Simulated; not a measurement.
# Zr2Cl2O4H4, r2SCAN: a self-consistent calculation at fixed positions

Program: an electronic-structure code (development build), plane waves with its own PAW datasets. The cell is a known structure type with other elements put in, at an estimated volume. It was generated, and needn't be a real material.

## Input

Lengths are in Å, energies in eV and positions fractional. Keys for the starting density, mixing and convergence are left out.

```yaml
crystal:
  lattice:
    - [5.859179, 0.0, 0.0]
    - [0.0, 3.448743, 0.0]
    - [-1.937003, 0.0, 5.951577]
  atoms:
    - { symbol: Zr, position: [0.28985, 0.25, 0.1169] }
    - { symbol: Zr, position: [0.71015, 0.75, 0.8831] }
    - { symbol: Cl, position: [0.2365, 0.75, 0.4321] }
    - { symbol: Cl, position: [0.7635, 0.25, 0.5679] }
    - { symbol: O, position: [0.1015, 0.75, 0.9096] }
    - { symbol: O, position: [0.8985, 0.25, 0.0904] }
    - { symbol: H, position: [0.1228, 0.75, 0.769] }
    - { symbol: H, position: [0.8772, 0.25, 0.231] }
    - { symbol: O, position: [0.5529, 0.75, 0.1632] }
    - { symbol: O, position: [0.4471, 0.25, 0.8368] }
    - { symbol: H, position: [0.6681, 0.75, 0.3032] }
    - { symbol: H, position: [0.3319, 0.25, 0.6968] }
kpoints:
  mp_grid: { grid: [3, 5, 3], shift: [0.0, 0.5, 0.5] }
magnetization:
  spin_polarized: false
scf:
  occupations: { method: fermi_dirac }
  lower_state_search: "off"
hamiltonian:
  pseudopotentials: { kind: paw }
  xc: r2scan
basis:
  ecutwfc: 500
```

## Result

- Free energy: -12906.0914 eV per cell, -1075.5076 eV per atom (its zero depends on the PAW datasets)
- Energy extrapolated to zero smearing: -12906.0379 eV per cell
- Valence electrons: 66
- k-points at the start of the run: 15
- Spin: not polarised

Electrons near each atom are the smooth valence density's integral over a sphere (radii in Å: Zr 1.40, Cl 1.28, O 0.95, H 0.66). The spheres may overlap, only waves up to 11 Å⁻¹ are summed, and the values aren't ionic charges.

| Atom | Electrons |
|---|---|
| Zr 1 | 10.10 |
| Zr 2 | 10.10 |
| Cl 3 | 6.33 |
| Cl 4 | 6.33 |
| O 5 | 6.01 |
| O 6 | 6.01 |
| H 7 | 1.17 |
| H 8 | 1.17 |
| O 9 | 6.01 |
| O 10 | 6.01 |
| H 11 | 1.17 |
| H 12 | 1.17 |

Long-wave Fourier components of the smooth valence density, as its integral over the cell times exp(-iG·r), in electrons:

| h k l | d, Å | Re | Im |
|---|---|---|---|
| 0 0 1 | 5.952 | 18.5 | 0.00 |
| 1 0 0 | 5.572 | -4.86 | 0.00 |
| 1 0 -1 | 4.892 | 5.55 | 0.00 |
| 1 0 1 | 3.555 | -5.88 | 0.00 |
| 1 0 -2 | 3.046 | 5.74 | 0.00 |
| 0 1 1 | 2.984 | -2.06 | 0.00 |
| 0 1 -1 | 2.984 | 2.06 | 0.00 |
| 0 0 2 | 2.976 | 3.65 | 0.00 |
| 1 1 0 | 2.932 | -2.10 | 0.00 |
| 1 -1 0 | 2.932 | 2.10 | 0.00 |
| 2 0 -1 | 2.890 | 1.09 | 0.00 |
| 1 1 -1 | 2.819 | -0.74 | 0.00 |
| 1 -1 -1 | 2.819 | 0.74 | 0.00 |
| 2 0 0 | 2.786 | -6.76 | 0.00 |

This state isn't known to be the ground state.
